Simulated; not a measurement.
# Mo4N2, r2SCAN with spin-orbit coupling: a self-consistent calculation at fixed positions

Program: an electronic-structure code (development build), plane waves with its own PAW datasets. The cell matches entry 1541975 of the Crystallography Open Database, at 0.999 times its volume per atom.

## Input

Lengths are in Å, energies in eV and positions fractional. Keys for the starting density, mixing and convergence are left out.

```yaml
crystal:
  lattice:
    - [0.0, 4.198189, 0.0]
    - [4.198189, 0.0, 0.0]
    - [2.099095, 2.099095, -3.998276]
  atoms:
    - { symbol: Mo, position: [0.258, 0.258, 0.484], spin: 2, spin_axis: [0.42152, 0.42152, -0.8029] }
    - { symbol: Mo, position: [0.008, 0.508, 0.984], spin: 2, spin_axis: [0.42152, 0.42152, -0.8029] }
    - { symbol: Mo, position: [0.492, 0.992, 0.016], spin: 2, spin_axis: [0.42152, 0.42152, -0.8029] }
    - { symbol: Mo, position: [0.742, 0.742, 0.516], spin: 2, spin_axis: [0.42152, 0.42152, -0.8029] }
    - { symbol: "N", position: [0.0, 0.0, 0.0] }
    - { symbol: "N", position: [0.75, 0.25, 0.5] }
kpoints:
  mp_grid: { grid: [5, 5, 5], shift: [0.0, 0.0, 0.0] }
magnetization:
  noncollinear: true
  spin_orbit: true
scf:
  occupations: { method: fermi_dirac }
hamiltonian:
  pseudopotentials: { kind: paw_fr }
  xc: r2scan
basis:
  ecutwfc: 500
```

## Result

- Free energy: -20618.9455 eV per cell, -3436.4909 eV per atom (its zero depends on the PAW datasets)
- Energy extrapolated to zero smearing: -20618.8822 eV per cell
- Valence electrons: 66
- k-points at the start of the run: 39
- Spin: spinor wavefunctions, with every site's spin moment under 0.01 μB

Electrons near each atom are the smooth valence density's integral over a sphere (radii in Å: Mo 1.40, N 1.02). The spheres may overlap, only waves up to 11 Å⁻¹ are summed, and the values aren't ionic charges.

| Atom | Electrons |
|---|---|
| Mo 1 | 13.08 |
| Mo 2 | 13.08 |
| Mo 3 | 13.08 |
| Mo 4 | 13.08 |
| N 5 | 5.28 |
| N 6 | 5.28 |

Long-wave Fourier components of the smooth valence density, as its integral over the cell times exp(-iG·r), in electrons:

| h k l | d, Å | Re | Im |
|---|---|---|---|
| 0 1 1 | 3.717 | 2.77 | 2.77 |
| 1 0 1 | 3.717 | 2.77 | -2.77 |
| 0 1 0 | 3.717 | 2.77 | -2.77 |
| 1 0 0 | 3.717 | 2.77 | 2.77 |
| 1 1 2 | 2.384 | -17.5 | 0.00 |
| 1 -1 1 | 2.384 | -17.5 | 0.00 |
| 1 -1 -1 | 2.384 | -17.5 | 0.00 |
| 1 1 0 | 2.384 | -17.5 | 0.00 |
| 0 1 2 | 2.250 | 4.00 | -4.00 |
| 1 0 2 | 2.250 | 4.00 | 4.00 |
| 0 1 -1 | 2.250 | 4.00 | 4.00 |
| 1 0 -1 | 2.250 | 4.00 | -4.00 |
| 0 2 1 | 2.099 | 23.3 | 0.00 |
| 2 0 1 | 2.099 | 23.3 | 0.00 |

This state isn't known to be the ground state.
